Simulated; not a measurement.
# Lu6Si6Mn6, PBE: a self-consistent calculation at fixed positions

Program: an electronic-structure code (development build), plane waves with its own PAW datasets. The cell is a crystal's, with a point defect. It was generated, and needn't be a real material.

## Input

Lengths are in Å, energies in eV and positions fractional. Keys for the starting density, mixing and convergence are left out.

```yaml
crystal:
  lattice:
    - [3.422824, 6.117972, -0.080617]
    - [-3.269571, 5.972683, 4.101708]
    - [3.186027, -6.038066, 4.126044]
  atoms:
    - { symbol: Lu, position: [0.569689, 0.472653, 0.034272] }
    - { symbol: Lu, position: [0.569854, 0.96083, 0.533127] }
    - { symbol: Lu, position: [0.434635, 0.256112, 0.242751] }
    - { symbol: Lu, position: [0.436436, 0.749382, 0.749681] }
    - { symbol: Lu, position: [0.993829, 0.033602, 0.463731] }
    - { symbol: Lu, position: [0.991426, 0.535066, 0.96807] }
    - { symbol: Si, position: [0.998612, 0.250879, 0.246709] }
    - { symbol: Si, position: [0.001448, 0.751664, 0.754359] }
    - { symbol: Si, position: [0.340835, 0.674403, 0.341758] }
    - { symbol: Si, position: [0.333162, 0.170769, 0.836117] }
    - { symbol: Mn, position: [0.668246, 0.83818, 0.172563] }
    - { symbol: Si, position: [0.669611, 0.341885, 0.670827] }
    - { symbol: Mn, position: [0.243724, 0.87851, 0.125209] }
    - { symbol: Mn, position: [0.246145, 0.365279, 0.617008] }
    - { symbol: Mn, position: [0.748215, 0.007364, 0.998229] }
    - { symbol: Mn, position: [0.750065, 0.500537, 0.499468] }
    - { symbol: Si, position: [0.995716, 0.623306, 0.370626] }
    - { symbol: Mn, position: [0.996438, 0.122864, 0.871725] }
kpoints:
  mp_grid: { grid: [3, 3, 3], shift: [0.0, 0.0, 0.0] }
magnetization:
  spin_polarized: false
scf:
  occupations: { method: fermi_dirac }
  lower_state_search: "off"
hamiltonian:
  pseudopotentials: { kind: paw }
  xc: pbe
basis:
  ecutwfc: 420
```

## Result

- Free energy: -115605.4608 eV per cell, -6422.5256 eV per atom (its zero depends on the PAW datasets)
- Energy extrapolated to zero smearing: -115604.9976 eV per cell
- Valence electrons: 264
- k-points at the start of the run: 14
- Spin: not polarised

Electrons near each atom are the smooth valence density's integral over a sphere (radii in Å: Lu 1.40, Si 1.40, Mn 1.40). The spheres may overlap, only waves up to 11 Å⁻¹ are summed, and the values aren't ionic charges.

| Atom | Electrons |
|---|---|
| Lu 1 | 22.93 |
| Lu 2 | 22.94 |
| Lu 3 | 22.95 |
| Lu 4 | 22.95 |
| Lu 5 | 22.94 |
| Lu 6 | 22.94 |
| Si 7 | 3.33 |
| Si 8 | 3.29 |
| Si 9 | 3.50 |
| Si 10 | 3.48 |
| Mn 11 | 14.56 |
| Si 12 | 3.48 |
| Mn 13 | 14.36 |
| Mn 14 | 14.36 |
| Mn 15 | 14.35 |
| Mn 16 | 14.39 |
| Si 17 | 3.25 |
| Mn 18 | 14.38 |

Long-wave Fourier components of the smooth valence density, as the integral over the cell of the density times exp(-iG·r), in electrons:

| h k l | d, Å | Re | Im |
|---|---|---|---|
| 0 1 0 | 6.723 | 12.9 | 2.15 |
| 0 0 1 | 6.658 | 13.1 | -2.79 |
| 1 1 -1 | 6.059 | -15.9 | 2.37 |
| 1 0 0 | 5.910 | -25.0 | 13.2 |
| 0 1 -1 | 5.749 | -15.0 | 17.5 |
| 1 0 -1 | 5.397 | -2.88 | -6.74 |
| 1 1 0 | 5.272 | -2.67 | -9.17 |
| 0 1 1 | 4.113 | -42.6 | -0.22 |
| 1 1 -2 | 3.964 | -4.03 | -18.3 |
| 1 2 -1 | 3.940 | 1.55 | -13.1 |
| 1 -1 0 | 3.906 | 14.2 | 16.3 |
| 1 0 1 | 3.833 | 11.1 | 15.6 |
| 2 1 -1 | 3.503 | -43.5 | 19.1 |
| 0 2 -1 | 3.488 | -16.6 | -8.88 |

This state isn't known to be the ground state. Spin polarisation was switched off, and a magnetic state may lie much lower.
